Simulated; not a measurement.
# P2K6Be, a composed functional: a self-consistent calculation at fixed positions

Program: an electronic-structure code (development build), plane waves with its own PAW datasets. The cell is a crystal's, with a point defect. It was generated, and needn't be a real material.

## Input

Lengths are in Å, energies in eV and positions fractional. Keys for the starting density, mixing and convergence are left out.

```yaml
crystal:
  lattice:
    - [2.980974, 4.836768, 0.052556]
    - [-2.806772, 4.736193, 0.135345]
    - [-0.1462, 0.191579, 10.047901]
  atoms:
    - { symbol: P, position: [0.353793, 0.337586, 0.242076] }
    - { symbol: P, position: [0.680551, 0.673508, 0.751802] }
    - { symbol: K, position: [0.322147, 0.338846, 0.579487] }
    - { symbol: K, position: [0.673265, 0.672308, 0.075595] }
    - { symbol: K, position: [0.335705, 0.341296, 0.918984] }
    - { symbol: K, position: [0.651763, 0.673175, 0.419898] }
    - { symbol: K, position: [0.021496, 0.987138, 0.246942] }
    - { symbol: K, position: [0.996832, 0.015526, 0.744357] }
    - { symbol: Be, position: [0.010057, 0.887971, 0.983773] }
kpoints:
  mp_grid: { grid: [2, 2, 1], shift: [0, 0, 0] }
magnetization:
  spin_polarized: false
scf:
  occupations: { method: fermi_dirac }
hamiltonian:
  pseudopotentials: { kind: paw }
  xc: { preset: r2scan0, exx: 0.277 }
total_charge: 2
basis:
  ecutwfc: 500
```

## Result

The hybrid ran on the mesh above. Its free energy and density were then corrected to a 4×4×2 mesh, by adding the change that an r2SCAN run showed between the two meshes.

- Free energy: -10871.0864 eV per cell, -1207.8985 eV per atom (its zero depends on the PAW datasets)
- Valence electrons: 64
- k-points at the start of the run: 4
- Spin: not polarised

Electrons near each atom are the smooth valence density's integral over a sphere (radii in Å: P 1.39, K 1.40, Be 1.31). The spheres may overlap, only waves up to 11 Å⁻¹ are summed, and the values aren't ionic charges.

| Atom | Electrons |
|---|---|
| P 1 | 4.04 |
| P 2 | 4.04 |
| K 3 | 7.80 |
| K 4 | 7.84 |
| K 5 | 7.84 |
| K 6 | 7.80 |
| K 7 | 7.85 |
| K 8 | 7.88 |
| Be 9 | 1.18 |

Long-wave Fourier components of the smooth valence density, as its integral over the cell times exp(-iG·r), in electrons:

| h k l | d, Å | Re | Im |
|---|---|---|---|
| 0 0 1 | 10.039 | 2.08 | 0.39 |
| 1 0 0 | 5.030 | -2.74 | -0.89 |
| 0 0 2 | 5.019 | -5.12 | -0.54 |
| 0 1 0 | 4.871 | -2.97 | 1.33 |
| 1 1 0 | 4.782 | -2.63 | 0.38 |
| 1 0 -1 | 4.507 | -3.16 | -0.41 |
| 1 0 1 | 4.488 | 5.05 | 1.58 |
| 0 1 1 | 4.462 | 6.56 | 0.49 |
| 1 1 1 | 4.385 | -4.56 | 0.44 |
| 0 1 -1 | 4.306 | -5.51 | 0.90 |
| 1 1 -1 | 4.252 | 5.45 | 2.08 |
| 0 1 2 | 3.577 | -15.5 | 0.26 |
| 1 0 -2 | 3.562 | -14.5 | 1.86 |
| 1 0 2 | 3.544 | -14.8 | -0.87 |

This state isn't known to be the ground state.
